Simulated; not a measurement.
# CrS, a composed functional: a self-consistent calculation at fixed positions

Program: an electronic-structure code (development build), plane waves with its own PAW datasets. The system is an isolated atom, molecule or cluster in a periodic box.

## Input

Lengths are in Å, energies in eV and positions fractional. Keys for the starting density, mixing and convergence are left out.

```yaml
crystal:
  lattice:
    - [9.652438, 0.0, 0.0]
    - [0.0, 12.095095, 0.0]
    - [0.0, 0.0, 8.73751]
  atoms:
    - { symbol: Cr, position: [0.355433, 0.725492, 0.671304] }
    - { symbol: S, position: [0.241454, 0.917899, 0.636716] }
kpoints:
  mp_grid: { grid: [1, 1, 1], shift: [0.0, 0.0, 0.0] }
magnetization:
  spin_polarized: false
scf:
  occupations: { method: fermi_dirac, width: 0.0101 }
  lower_state_search: "off"
hamiltonian:
  pseudopotentials: { kind: paw }
  xc:
    exchange: { pbe: { weight: 1.0, kappa: 1.073, mu: 0.1953 } }
    correlation: { pbe: { weight: 1.0, beta: 0.047 } }
basis:
  ecutwfc: 420
```

## Result

- Free energy: -4268.9718 eV per cell, -2134.4859 eV per atom (its zero depends on the PAW datasets)
- Energy extrapolated to zero smearing: -4268.9687 eV per cell
- Valence electrons: 20
- k-points at the start of the run: 1
- Spin: not polarised

Electrons near each atom are the smooth valence density's integral over a sphere (radii in Å: Cr 1.40, S 1.32). The spheres may overlap, only waves up to 11 Å⁻¹ are summed, and the values aren't ionic charges.

| Atom | Electrons |
|---|---|
| Cr 1 | 12.59 |
| S 2 | 4.90 |

Long-wave Fourier components of the smooth valence density, as its integral over the cell times exp(-iG·r), in electrons:

| h k l | d, Å | Re | Im |
|---|---|---|---|
| 0 1 0 | 12.095 | 3.30 | 16.1 |
| 1 0 0 | 9.652 | -7.65 | -16.1 |
| 0 0 1 | 8.738 | -9.82 | 15.6 |
| 1 1 0 | 7.545 | 14.0 | -10.8 |
| 1 -1 0 | 7.545 | -11.4 | 4.27 |
| 0 1 1 | 7.083 | -15.1 | -5.72 |
| 0 1 -1 | 7.083 | 10.8 | -9.60 |
| 1 0 1 | 6.478 | 15.9 | 1.60 |
| 1 0 -1 | 6.478 | -9.07 | 14.4 |
| 0 2 0 | 6.048 | -9.29 | 0.88 |
| 1 1 1 | 5.710 | 1.56 | 16.6 |
| 1 1 -1 | 5.710 | -15.0 | -5.72 |
| 1 -1 1 | 5.710 | 1.14 | -10.4 |
| 1 -1 -1 | 5.710 | 9.77 | 7.78 |

This state isn't known to be the ground state.
